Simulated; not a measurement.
# SbSe2Co2, PBE: a self-consistent calculation at fixed positions

Program: an electronic-structure code (development build), plane waves with its own PAW datasets. The cell is a known structure type with other elements put in, then strained and with its atoms displaced. It was generated, and needn't be a real material.

## Input

Lengths are in Å, energies in eV and positions fractional. Keys for the starting density, mixing and convergence are left out.

```yaml
crystal:
  lattice:
    - [-0.02624, 3.767533, -0.039321]
    - [3.771516, -0.02624, 0.011548]
    - [1.852384, 1.939614, -6.684451]
  atoms:
    - { symbol: Sb, position: [0.025703, 0.006518, 0.031046] }
    - { symbol: Se, position: [0.304955, 0.313964, 0.316823] }
    - { symbol: Se, position: [0.583441, 0.618029, 0.739473] }
    - { symbol: Co, position: [0.704745, 0.239862, 0.49866] }
    - { symbol: Co, position: [0.257192, 0.739748, 0.479615] }
kpoints:
  mp_grid: { grid: [5, 5, 3], shift: [0.0, 0.0, 0.0] }
magnetization:
  spin_polarized: false
scf:
  occupations: { method: fermi_dirac }
  lower_state_search: "off"
hamiltonian:
  pseudopotentials: { kind: paw }
  xc: pbe
basis:
  ecutwfc: 420
```

## Result

- Free energy: -27674.0110 eV per cell, -5534.8022 eV per atom (its zero depends on the PAW datasets)
- Energy extrapolated to zero smearing: -27673.9198 eV per cell
- Valence electrons: 81
- k-points at the start of the run: 38
- Spin: not polarised

Electrons near each atom are the smooth valence density's integral over a sphere (radii in Å: Sb 1.40, Se 1.40, Co 1.39). The spheres may overlap, only waves up to 11 Å⁻¹ are summed, and the values aren't ionic charges.

| Atom | Electrons |
|---|---|
| Sb 1 | 12.83 |
| Se 2 | 15.63 |
| Se 3 | 15.02 |
| Co 4 | 17.03 |
| Co 5 | 17.11 |

Long-wave Fourier components of the smooth valence density, as its integral over the cell times exp(-iG·r), in electrons:

| h k l | d, Å | Re | Im |
|---|---|---|---|
| 0 0 1 | 6.669 | -25.6 | -3.46 |
| 1 0 1 | 3.645 | -1.74 | -5.45 |
| 0 1 0 | 3.635 | -3.54 | -3.35 |
| 0 1 1 | 3.623 | -4.30 | -2.74 |
| 1 0 0 | 3.605 | -9.04 | -7.43 |
| 0 0 2 | 3.335 | 15.8 | 7.05 |
| 1 0 2 | 2.904 | 25.8 | -4.84 |
| 0 1 -1 | 2.884 | 25.1 | 8.80 |
| 0 1 2 | 2.868 | 23.4 | -6.75 |
| 1 0 -1 | 2.845 | 30.1 | 10.0 |
| 1 -1 0 | 2.684 | 4.36 | 0.48 |
| 1 1 1 | 2.647 | 2.98 | -1.36 |
| 1 -1 1 | 2.506 | 23.5 | 0.69 |
| 1 -1 -1 | 2.474 | 26.4 | -0.65 |

This state isn't known to be the ground state.
